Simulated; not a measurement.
# O8V2In2, r2SCAN: a self-consistent calculation at fixed positions

Program: an electronic-structure code (development build), plane waves with its own PAW datasets. The cell is a known structure type with other elements put in, at an estimated volume. It was generated, and needn't be a real material.

## Input

Lengths are in Å, energies in eV and positions fractional. Keys for the starting density, mixing and convergence are left out.

```yaml
crystal:
  lattice:
    - [3.761949, 0.0, 0.0]
    - [1.880975, -7.307334, 0.0]
    - [0.0, 0.0, -5.42293]
  atoms:
    - { symbol: O, position: [0.188, 0.624, 0.515] }
    - { symbol: O, position: [0.812, 0.376, 0.015] }
    - { symbol: O, position: [0.812, 0.376, 0.485] }
    - { symbol: O, position: [0.188, 0.624, 0.985] }
    - { symbol: V, position: [0.0839, 0.8322, 0.75] }
    - { symbol: V, position: [0.9161, 0.1678, 0.25] }
    - { symbol: In, position: [0.312, 0.376, 0.75] }
    - { symbol: In, position: [0.688, 0.624, 0.25] }
    - { symbol: O, position: [0.591, 0.818, 0.75] }
    - { symbol: O, position: [0.409, 0.182, 0.25] }
    - { symbol: O, position: [0.0, 0.0, 0.0] }
    - { symbol: O, position: [0.0, 0.0, 0.5] }
kpoints:
  mp_grid: { grid: [5, 3, 4], shift: [0.0, 0.0, 0.0] }
magnetization:
  spin_polarized: false
scf:
  occupations: { method: fermi_dirac }
  lower_state_search: "off"
hamiltonian:
  pseudopotentials: { kind: paw }
  xc: r2scan
basis:
  ecutwfc: 500
```

## Result

- Free energy: -21608.7432 eV per cell, -1800.7286 eV per atom (its zero depends on the PAW datasets)
- Energy extrapolated to zero smearing: -21608.7380 eV per cell
- Valence electrons: 100
- k-points at the start of the run: 24
- Spin: not polarised

Electrons near each atom are the smooth valence density's integral over a sphere (radii in Å: O 0.95, V 1.40, In 1.40). The spheres may overlap, only waves up to 11 Å⁻¹ are summed, and the values aren't ionic charges.

| Atom | Electrons |
|---|---|
| O 1 | 5.66 |
| O 2 | 5.66 |
| O 3 | 5.66 |
| O 4 | 5.66 |
| V 5 | 13.57 |
| V 6 | 13.57 |
| In 7 | 11.18 |
| In 8 | 11.18 |
| O 9 | 5.68 |
| O 10 | 5.68 |
| O 11 | 5.71 |
| O 12 | 5.71 |

Long-wave Fourier components of the smooth valence density, as its integral over the cell times exp(-iG·r), in electrons:

| h k l | d, Å | Re | Im |
|---|---|---|---|
| 0 1 0 | 7.307 | -4.94 | 0.00 |
| 0 1 1 | 4.355 | -15.0 | 0.00 |
| 0 1 -1 | 4.355 | 15.0 | 0.00 |
| 0 2 0 | 3.654 | -5.31 | 0.00 |
| 1 0 0 | 3.643 | 18.4 | 0.00 |
| 1 1 0 | 3.643 | 18.4 | 0.00 |
| 0 2 1 | 3.030 | -34.2 | 0.00 |
| 0 2 -1 | 3.030 | 34.2 | 0.00 |
| 1 0 1 | 3.024 | 18.7 | 0.00 |
| 1 0 -1 | 3.024 | -18.7 | 0.00 |
| 1 1 1 | 3.024 | -18.7 | 0.00 |
| 1 1 -1 | 3.024 | 18.7 | 0.00 |
| 1 2 0 | 2.978 | 7.10 | 0.00 |
| 1 -1 0 | 2.978 | 7.10 | 0.00 |

This state isn't known to be the ground state.
